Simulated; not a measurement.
# B4Na4Pt12, revPBE: a self-consistent calculation at fixed positions

Program: an electronic-structure code (development build), plane waves with its own PAW datasets. The cell is a crystal's, with a point defect. It was generated, and needn't be a real material.

## Input

Lengths are in Å, energies in eV and positions fractional. Keys for the starting density, mixing and convergence are left out.

```yaml
crystal:
  lattice:
    - [2.817743, 4.931972, 0.098348]
    - [-2.816648, 4.93134, 0.048909]
    - [0.098111, 0.16872, 10.891846]
  atoms:
    - { symbol: B, position: [0.324691, 0.329927, 0.25643] }
    - { symbol: B, position: [0.3222, 0.335294, 0.732241] }
    - { symbol: B, position: [0.687016, 0.647313, 0.226393] }
    - { symbol: B, position: [0.650722, 0.693749, 0.759955] }
    - { symbol: Na, position: [0.453402, 0.515517, 0.131947] }
    - { symbol: Pt, position: [0.538449, 0.45724, 0.62932] }
    - { symbol: Pt, position: [0.48974, 0.980562, 0.119002] }
    - { symbol: Pt, position: [0.468219, 0.028502, 0.613333] }
    - { symbol: Pt, position: [0.011077, 0.463302, 0.113359] }
    - { symbol: Pt, position: [0.018734, 0.508042, 0.627888] }
    - { symbol: Pt, position: [0.003174, 0.514738, 0.375673] }
    - { symbol: Pt, position: [0.990644, 0.512603, 0.877011] }
    - { symbol: Pt, position: [0.502793, 0.98537, 0.382772] }
    - { symbol: Pt, position: [0.567343, 0.99494, 0.869969] }
    - { symbol: Pt, position: [0.506895, 0.467664, 0.36521] }
    - { symbol: Pt, position: [0.457713, 0.502515, 0.878625] }
    - { symbol: Na, position: [0.982925, 0.99069, 0.998393] }
    - { symbol: Pt, position: [0.015746, 0.01083, 0.492363] }
    - { symbol: Na, position: [0.010148, 0.979242, 0.243372] }
    - { symbol: Na, position: [0.02544, 0.971066, 0.735183] }
kpoints:
  mp_grid: { grid: [4, 4, 2], shift: [0.0, 0.5, 0.0] }
magnetization:
  spin_polarized: false
scf:
  occupations: { method: methfessel_paxton, width: 0.0153 }
  lower_state_search: "off"
hamiltonian:
  pseudopotentials: { kind: paw }
  xc: revpbe
basis:
  ecutwfc: 420
```

## Result

- Free energy: -156975.4387 eV per cell, -7848.7719 eV per atom (its zero depends on the PAW datasets)
- Energy extrapolated to zero smearing: -156975.4388 eV per cell
- Valence electrons: 264
- k-points at the start of the run: 16
- Spin: not polarised

Electrons near each atom are the smooth valence density's integral over a sphere (radii in Å: B 1.15, Na 1.40, Pt 1.40). The spheres may overlap, only waves up to 11 Å⁻¹ are summed, and the values aren't ionic charges.

| Atom | Electrons |
|---|---|
| B 1 | 3.36 |
| B 2 | 3.82 |
| B 3 | 3.23 |
| B 4 | 3.27 |
| Na 5 | 9.02 |
| Pt 6 | 17.15 |
| Pt 7 | 17.16 |
| Pt 8 | 17.25 |
| Pt 9 | 17.25 |
| Pt 10 | 17.27 |
| Pt 11 | 17.11 |
| Pt 12 | 17.24 |
| Pt 13 | 17.08 |
| Pt 14 | 17.29 |
| Pt 15 | 17.11 |
| Pt 16 | 17.11 |
| Na 17 | 8.43 |
| Pt 18 | 16.72 |
| Na 19 | 8.43 |
| Na 20 | 8.50 |

Long-wave Fourier components of the smooth valence density, as its integral over the cell times exp(-iG·r), in electrons:

| h k l | d, Å | Re | Im |
|---|---|---|---|
| 0 0 1 | 10.887 | -14.0 | 5.93 |
| 0 0 2 | 5.443 | 1.60 | 6.31 |
| 1 1 0 | 4.930 | -31.8 | 11.0 |
| 0 1 0 | 4.892 | -17.3 | -3.11 |
| 1 0 0 | 4.891 | -15.4 | -4.23 |
| 1 1 1 | 4.543 | -18.6 | 5.68 |
| 1 0 1 | 4.513 | -3.60 | -0.48 |
| 0 1 -1 | 4.463 | -6.72 | 11.2 |
| 0 1 1 | 4.462 | -4.58 | 1.99 |
| 1 1 -1 | 4.441 | -1.80 | 0.78 |
| 1 0 -1 | 4.412 | 2.94 | 5.60 |
| 1 1 2 | 3.711 | -9.61 | 2.40 |
| 1 0 2 | 3.695 | 1.82 | -4.82 |
| 0 1 -2 | 3.639 | 19.4 | 3.19 |

This state isn't known to be the ground state.
